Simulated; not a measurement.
# La8O8F8, r2SCAN: a self-consistent calculation at fixed positions

Program: an electronic-structure code (development build), plane waves with its own PAW datasets. The cell is a slab in vacuum. It was generated, and needn't be a real material.

## Input

Lengths are in Å, energies in eV and positions fractional. Keys for the starting density, mixing and convergence are left out.

```yaml
crystal:
  lattice:
    - [5.930386, 0.0, 0.0]
    - [0.064232, 4.268334, 0.0]
    - [0.0, 0.0, 23.350399]
  atoms:
    - { symbol: La, position: [0.778935, 0.929101, 0.127251] }
    - { symbol: La, position: [0.841139, 0.881406, 0.296187] }
    - { symbol: La, position: [0.842272, 0.770638, 0.472855] }
    - { symbol: La, position: [0.877425, 0.716522, 0.64713] }
    - { symbol: La, position: [0.215655, 0.480431, 0.038679] }
    - { symbol: La, position: [0.242032, 0.418161, 0.210803] }
    - { symbol: La, position: [0.316957, 0.363171, 0.38728] }
    - { symbol: La, position: [0.310514, 0.28355, 0.556979] }
    - { symbol: O, position: [0.502323, 0.947905, 0.049164] }
    - { symbol: O, position: [0.559784, 0.878916, 0.220431] }
    - { symbol: O, position: [0.580993, 0.843189, 0.383426] }
    - { symbol: O, position: [0.58165, 0.760027, 0.554122] }
    - { symbol: O, position: [0.530745, 0.457361, 0.130932] }
    - { symbol: O, position: [0.554459, 0.348966, 0.301364] }
    - { symbol: O, position: [0.588895, 0.281129, 0.476218] }
    - { symbol: O, position: [0.565686, 0.219184, 0.633609] }
    - { symbol: F, position: [0.02685, 0.016518, 0.043581] }
    - { symbol: F, position: [0.021825, 0.905919, 0.210978] }
    - { symbol: F, position: [0.039969, 0.866333, 0.382933] }
    - { symbol: F, position: [0.106365, 0.797735, 0.552025] }
    - { symbol: F, position: [0.987632, 0.440969, 0.120369] }
    - { symbol: F, position: [0.032173, 0.402891, 0.294897] }
    - { symbol: F, position: [0.067973, 0.302093, 0.465483] }
    - { symbol: F, position: [0.083307, 0.269789, 0.639833] }
kpoints:
  mp_grid: { grid: [3, 4, 1], shift: [0.0, 0.0, 0.0] }
magnetization:
  spin_polarized: false
scf:
  occupations: { method: fermi_dirac }
  lower_state_search: "off"
hamiltonian:
  pseudopotentials: { kind: paw }
  xc: r2scan
basis:
  ecutwfc: 500
```

## Result

- Free energy: -61181.2156 eV per cell, -2549.2173 eV per atom (its zero depends on the PAW datasets)
- Energy extrapolated to zero smearing: -61181.1689 eV per cell
- Valence electrons: 192
- k-points at the start of the run: 7
- Spin: not polarised

Electrons near each atom are the smooth valence density's integral over a sphere (radii in Å: La 1.40, O 0.95, F 0.96). The spheres may overlap, only waves up to 11 Å⁻¹ are summed, and the values aren't ionic charges.

| Atom | Electrons |
|---|---|
| La 1 | 8.16 |
| La 2 | 8.23 |
| La 3 | 8.14 |
| La 4 | 8.03 |
| La 5 | 8.07 |
| La 6 | 8.09 |
| La 7 | 8.10 |
| La 8 | 8.18 |
| O 9 | 5.53 |
| O 10 | 5.57 |
| O 11 | 5.58 |
| O 12 | 5.57 |
| O 13 | 5.57 |
| O 14 | 5.56 |
| O 15 | 5.60 |
| O 16 | 5.52 |
| F 17 | 6.77 |
| F 18 | 6.82 |
| F 19 | 6.78 |
| F 20 | 6.78 |
| F 21 | 6.79 |
| F 22 | 6.80 |
| F 23 | 6.79 |
| F 24 | 6.77 |

Long-wave Fourier components of the smooth valence density, as the integral over the cell of the density times exp(-iG·r), in electrons:

| h k l | d, Å | Re | Im |
|---|---|---|---|
| 0 0 1 | 23.350 | -40.5 | -62.6 |
| 0 0 2 | 11.675 | 17.2 | -38.3 |
| 0 0 3 | 7.784 | 4.03 | -0.78 |
| 1 0 0 | 5.930 | 17.5 | -1.49 |
| 0 0 4 | 5.838 | -10.0 | -14.3 |
| 1 0 1 | 5.747 | 0.82 | -7.17 |
| 1 0 -1 | 5.747 | -2.76 | 1.72 |
| 1 0 2 | 5.287 | -1.65 | -14.1 |
| 1 0 -2 | 5.287 | -2.48 | -4.99 |
| 1 0 3 | 4.717 | 7.94 | -5.65 |
| 1 0 -3 | 4.717 | 1.05 | -1.55 |
| 0 0 5 | 4.670 | 2.35 | -19.3 |
| 0 1 0 | 4.268 | 0.79 | -1.25 |
| 0 1 1 | 4.199 | 7.45 | 1.81 |

This state isn't known to be the ground state.
